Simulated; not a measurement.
# Sb2W2Cu, r2SCAN: a self-consistent calculation at fixed positions

Program: an electronic-structure code (development build), plane waves with its own PAW datasets. The cell is a crystal's, with a point defect. It was generated, and needn't be a real material.

## Input

Lengths are in Å, energies in eV and positions fractional. Keys for the starting density, mixing and convergence are left out.

```yaml
crystal:
  lattice:
    - [3.983698, 0.026173, 0.022186]
    - [0.026173, 3.914716, 0.002942]
    - [0.048879, 0.006481, 8.621172]
  atoms:
    - { symbol: Sb, position: [0.963785, 0.54207, 0.388159] }
    - { symbol: Sb, position: [0.478322, 0.958351, 0.611789] }
    - { symbol: W, position: [0.978125, 0.474265, 0.742533] }
    - { symbol: W, position: [0.38655, 0.888861, 0.273847] }
    - { symbol: Cu, position: [0.001681, 0.000579, 0.963422] }
kpoints:
  mp_grid: { grid: [5, 5, 2], shift: [0.0, 0.5, 0.0] }
magnetization:
  spin_polarized: false
scf:
  occupations: { method: cold, width: 0.0379 }
  lower_state_search: "off"
hamiltonian:
  pseudopotentials: { kind: paw }
  xc: r2scan
basis:
  ecutwfc: 500
```

## Result

- Free energy: -40414.8783 eV per cell, -8082.9757 eV per atom (its zero depends on the PAW datasets)
- Energy extrapolated to zero smearing: -40414.8787 eV per cell
- Valence electrons: 77
- k-points at the start of the run: 26
- Spin: not polarised

Electrons near each atom are the smooth valence density's integral over a sphere (radii in Å: Sb 1.40, W 1.40, Cu 1.40). The spheres may overlap, only waves up to 11 Å⁻¹ are summed, and the values aren't ionic charges.

| Atom | Electrons |
|---|---|
| Sb 1 | 13.31 |
| Sb 2 | 13.08 |
| W 3 | 11.99 |
| W 4 | 12.24 |
| Cu 5 | 18.16 |

Long-wave Fourier components of the smooth valence density, as its integral over the cell times exp(-iG·r), in electrons:

| h k l | d, Å | Re | Im |
|---|---|---|---|
| 0 0 1 | 8.621 | -5.86 | 4.28 |
| 0 0 2 | 4.310 | -0.90 | 9.45 |
| 1 0 0 | 3.983 | 18.2 | -4.17 |
| 0 1 0 | 3.914 | 14.0 | 10.0 |
| 1 0 1 | 3.631 | 11.5 | 5.83 |
| 1 0 -1 | 3.601 | 20.4 | -5.79 |
| 0 1 1 | 3.566 | 21.5 | -3.73 |
| 0 1 -1 | 3.562 | 7.59 | -6.05 |
| 1 0 2 | 2.942 | 9.46 | 24.3 |
| 1 0 -2 | 2.909 | 12.3 | -17.2 |
| 0 1 2 | 2.900 | 12.9 | -10.1 |
| 0 1 -2 | 2.896 | 16.1 | 4.92 |
| 0 0 3 | 2.874 | 24.0 | 8.54 |
| 1 1 0 | 2.811 | -9.29 | -11.7 |

This state isn't known to be the ground state.
